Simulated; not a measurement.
# W2Eu2O8, PBE: a self-consistent calculation at fixed positions

Program: an electronic-structure code (development build), plane waves with its own PAW datasets. The cell matches entry 1561850 of the Crystallography Open Database, at 1.017 times its volume per atom.

## Input

Lengths are in Å, energies in eV and positions fractional. Keys for the starting density, mixing and convergence are left out.

```yaml
crystal:
  lattice:
    - [0.0, 5.44555, 0.0]
    - [5.44555, 0.0, 0.0]
    - [2.722775, 2.722775, -6.008963]
  atoms:
    - { symbol: W, position: [0.375, 0.125, 0.75] }
    - { symbol: W, position: [0.625, 0.875, 0.25] }
    - { symbol: Eu, position: [0.875, 0.625, 0.75] }
    - { symbol: Eu, position: [0.125, 0.375, 0.25] }
    - { symbol: O, position: [0.2206, 0.346, 0.5866] }
    - { symbol: O, position: [0.846, 0.1928, 0.0866] }
    - { symbol: O, position: [0.6928, 0.0674, 0.5866] }
    - { symbol: O, position: [0.5674, 0.7206, 0.0866] }
    - { symbol: O, position: [0.7794, 0.654, 0.4134] }
    - { symbol: O, position: [0.154, 0.8072, 0.9134] }
    - { symbol: O, position: [0.3072, 0.9326, 0.4134] }
    - { symbol: O, position: [0.4326, 0.2794, 0.9134] }
kpoints:
  mp_grid: { grid: [4, 4, 3], shift: [0.5, 0.5, 0.0] }
magnetization:
  spin_polarized: false
scf:
  occupations: { method: fermi_dirac }
  lower_state_search: "off"
hamiltonian:
  pseudopotentials: { kind: paw }
  xc: pbe
basis:
  ecutwfc: 420
```

## Result

- Free energy: -42840.2003 eV per cell, -3570.0167 eV per atom (its zero depends on the PAW datasets)
- Energy extrapolated to zero smearing: -42839.2904 eV per cell
- Valence electrons: 110
- k-points at the start of the run: 24
- Spin: not polarised

Electrons near each atom are the smooth valence density's integral over a sphere (radii in Å: W 1.40, Eu 1.40, O 0.95). The spheres may overlap, only waves up to 11 Å⁻¹ are summed, and the values aren't ionic charges.

| Atom | Electrons |
|---|---|
| W 1 | 14.03 |
| W 2 | 14.03 |
| Eu 3 | 14.68 |
| Eu 4 | 14.68 |
| O 5 | 5.77 |
| O 6 | 5.77 |
| O 7 | 5.77 |
| O 8 | 5.77 |
| O 9 | 5.77 |
| O 10 | 5.77 |
| O 11 | 5.77 |
| O 12 | 5.77 |

Long-wave Fourier components of the smooth valence density, as its integral over the cell times exp(-iG·r), in electrons:

| h k l | d, Å | Re | Im |
|---|---|---|---|
| 0 1 0 | 4.960 | 1.70 | 0.00 |
| 0 1 1 | 4.960 | 1.70 | 0.00 |
| 1 0 0 | 4.960 | -1.70 | 0.00 |
| 1 0 1 | 4.960 | 1.70 | 0.00 |
| 1 1 0 | 3.242 | -37.3 | 0.00 |
| 1 1 2 | 3.242 | 37.3 | 0.00 |
| 1 -1 1 | 3.242 | 37.3 | 0.00 |
| 1 -1 -1 | 3.242 | -37.3 | 0.00 |
| 0 1 2 | 3.227 | -3.99 | 0.00 |
| 0 1 -1 | 3.227 | -3.99 | 0.00 |
| 1 0 2 | 3.227 | 3.99 | 0.00 |
| 1 0 -1 | 3.227 | -3.99 | 0.00 |
| 0 0 2 | 3.005 | -17.1 | 0.00 |
| 0 2 1 | 2.723 | 11.1 | 0.00 |

This state isn't known to be the ground state.
